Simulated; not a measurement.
# NaBiCs2Cl6, r2SCAN: a self-consistent calculation at fixed positions

Program: an electronic-structure code (development build), plane waves with its own PAW datasets. The cell matches entry 4002957 of the Crystallography Open Database, at 1.013 times its volume per atom.

## Input

Lengths are in Å, energies in eV and positions fractional. Keys for the starting density, mixing and convergence are left out.

```yaml
crystal:
  lattice:
    - [0.0, 5.445534, 5.445534]
    - [5.445534, 0.0, 5.445534]
    - [5.445534, 5.445534, 0.0]
  atoms:
    - { symbol: Na, position: [0.0, 0.0, 0.0] }
    - { symbol: Bi, position: [0.5, 0.5, 0.5] }
    - { symbol: Cs, position: [0.25, 0.25, 0.25] }
    - { symbol: Cs, position: [0.75, 0.75, 0.75] }
    - { symbol: Cl, position: [0.7477, 0.2523, 0.2523] }
    - { symbol: Cl, position: [0.2523, 0.7477, 0.2523] }
    - { symbol: Cl, position: [0.2523, 0.7477, 0.7477] }
    - { symbol: Cl, position: [0.7477, 0.2523, 0.7477] }
    - { symbol: Cl, position: [0.2523, 0.2523, 0.7477] }
    - { symbol: Cl, position: [0.7477, 0.7477, 0.2523] }
kpoints:
  mp_grid: { grid: [3, 3, 3], shift: [0.0, 0.0, 0.0] }
magnetization:
  spin_polarized: false
scf:
  occupations: { method: gaussian, width: 0.0225 }
  lower_state_search: "off"
hamiltonian:
  pseudopotentials: { kind: paw }
  xc: r2scan
basis:
  ecutwfc: 500
```

## Result

- Free energy: -31791.3733 eV per cell, -3179.1373 eV per atom (its zero depends on the PAW datasets)
- Energy extrapolated to zero smearing: -31791.3733 eV per cell
- Valence electrons: 84
- k-points at the start of the run: 4
- Spin: not polarised

Electrons near each atom are the smooth valence density's integral over a sphere (radii in Å: Na 1.40, Bi 1.40, Cs 1.40, Cl 1.28). The spheres may overlap, only waves up to 11 Å⁻¹ are summed, and the values aren't ionic charges.

| Atom | Electrons |
|---|---|
| Na 1 | 8.27 |
| Bi 2 | 12.54 |
| Cs 3 | 6.67 |
| Cs 4 | 6.67 |
| Cl 5 | 6.22 |
| Cl 6 | 6.22 |
| Cl 7 | 6.22 |
| Cl 8 | 6.22 |
| Cl 9 | 6.22 |
| Cl 10 | 6.22 |

Long-wave Fourier components of the smooth valence density, as its integral over the cell times exp(-iG·r), in electrons:

| h k l | d, Å | Re | Im |
|---|---|---|---|
| 0 0 1 | 6.288 | -4.80 | 0.00 |
| 0 1 0 | 6.288 | -4.80 | 0.00 |
| 1 0 0 | 6.288 | -4.80 | 0.00 |
| 1 1 1 | 6.288 | -4.80 | 0.00 |
| 0 1 1 | 5.446 | 18.9 | 0.00 |
| 1 0 1 | 5.446 | 18.9 | 0.00 |
| 1 1 0 | 5.446 | 18.9 | 0.00 |
| 0 1 -1 | 3.851 | 16.3 | 0.00 |
| 1 0 -1 | 3.851 | 16.3 | 0.00 |
| 1 1 2 | 3.851 | 16.3 | 0.00 |
| 1 -1 0 | 3.851 | 16.3 | 0.00 |
| 1 2 1 | 3.851 | 16.3 | 0.00 |
| 2 1 1 | 3.851 | 16.3 | 0.00 |
| 0 1 2 | 3.284 | -1.52 | 0.00 |

This state isn't known to be the ground state.
